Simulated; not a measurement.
# Pr2Fe2Si4, a composed functional: a self-consistent calculation at fixed positions

Program: an electronic-structure code (development build), plane waves with its own PAW datasets. The cell matches entry 1008440 of the Crystallography Open Database, at 1.049 times its volume per atom.

## Input

Lengths are in Å, energies in eV and positions fractional. Keys for the starting density, mixing and convergence are left out.

```yaml
crystal:
  lattice:
    - [2.08421858, 8.65588217, 0.0]
    - [2.08421858, -8.65588217, 0.0]
    - [0.0, 0.0, -4.08004962]
  atoms:
    - { symbol: Pr, position: [0.1044, 0.8956, 0.75] }
    - { symbol: Pr, position: [0.8956, 0.1044, 0.25] }
    - { symbol: Fe, position: [0.7509, 0.2491, 0.75] }
    - { symbol: Fe, position: [0.2491, 0.7509, 0.25] }
    - { symbol: Si, position: [0.4646, 0.5354, 0.75] }
    - { symbol: Si, position: [0.5354, 0.4646, 0.25] }
    - { symbol: Si, position: [0.3195, 0.6805, 0.75] }
    - { symbol: Si, position: [0.6805, 0.3195, 0.25] }
kpoints:
  mp_grid: { grid: [5, 5, 5], shift: [0.0, 0.0, 0.0] }
magnetization:
  spin_polarized: false
scf:
  occupations: { method: cold, width: 0.1232 }
  lower_state_search: standard
hamiltonian:
  pseudopotentials: { kind: paw }
  xc: { exchange: r2scan, correlation: pbe }
basis:
  ecutwfc: 500
```

## Result

- Free energy: -25423.5517 eV per cell, -3177.9440 eV per atom (its zero depends on the PAW datasets)
- Energy extrapolated to zero smearing: -25423.5486 eV per cell
- Valence electrons: 74
- k-points at the start of the run: 27
- Spin: not polarised

Electrons near each atom are the smooth valence density's integral over a sphere (radii in Å: Pr 1.40, Fe 1.40, Si 1.40). The spheres may overlap, only waves up to 11 Å⁻¹ are summed, and the values aren't ionic charges.

| Atom | Electrons |
|---|---|
| Pr 1 | 10.37 |
| Pr 2 | 10.37 |
| Fe 3 | 15.85 |
| Fe 4 | 15.85 |
| Si 5 | 3.53 |
| Si 6 | 3.53 |
| Si 7 | 3.63 |
| Si 8 | 3.63 |

Long-wave Fourier components of the smooth valence density, as its integral over the cell times exp(-iG·r), in electrons:

| h k l | d, Å | Re | Im |
|---|---|---|---|
| 1 -1 0 | 8.656 | -23.0 | 0.00 |
| 2 -2 0 | 4.328 | 14.6 | 0.00 |
| 0 1 0 | 4.053 | 7.04 | 0.00 |
| 1 0 0 | 4.053 | 7.04 | 0.00 |
| 1 -1 1 | 3.691 | 9.37 | 0.00 |
| 1 -1 -1 | 3.691 | -9.37 | 0.00 |
| 1 -2 0 | 3.379 | -4.88 | 0.00 |
| 2 -1 0 | 3.379 | -4.88 | 0.00 |
| 2 -2 1 | 2.969 | 6.25 | 0.00 |
| 2 -2 -1 | 2.969 | -6.25 | 0.00 |
| 3 -3 0 | 2.885 | -27.3 | 0.00 |
| 0 1 1 | 2.875 | 14.0 | 0.00 |
| 0 1 -1 | 2.875 | -14.0 | 0.00 |
| 1 0 1 | 2.875 | -14.0 | 0.00 |

This state isn't known to be the ground state.
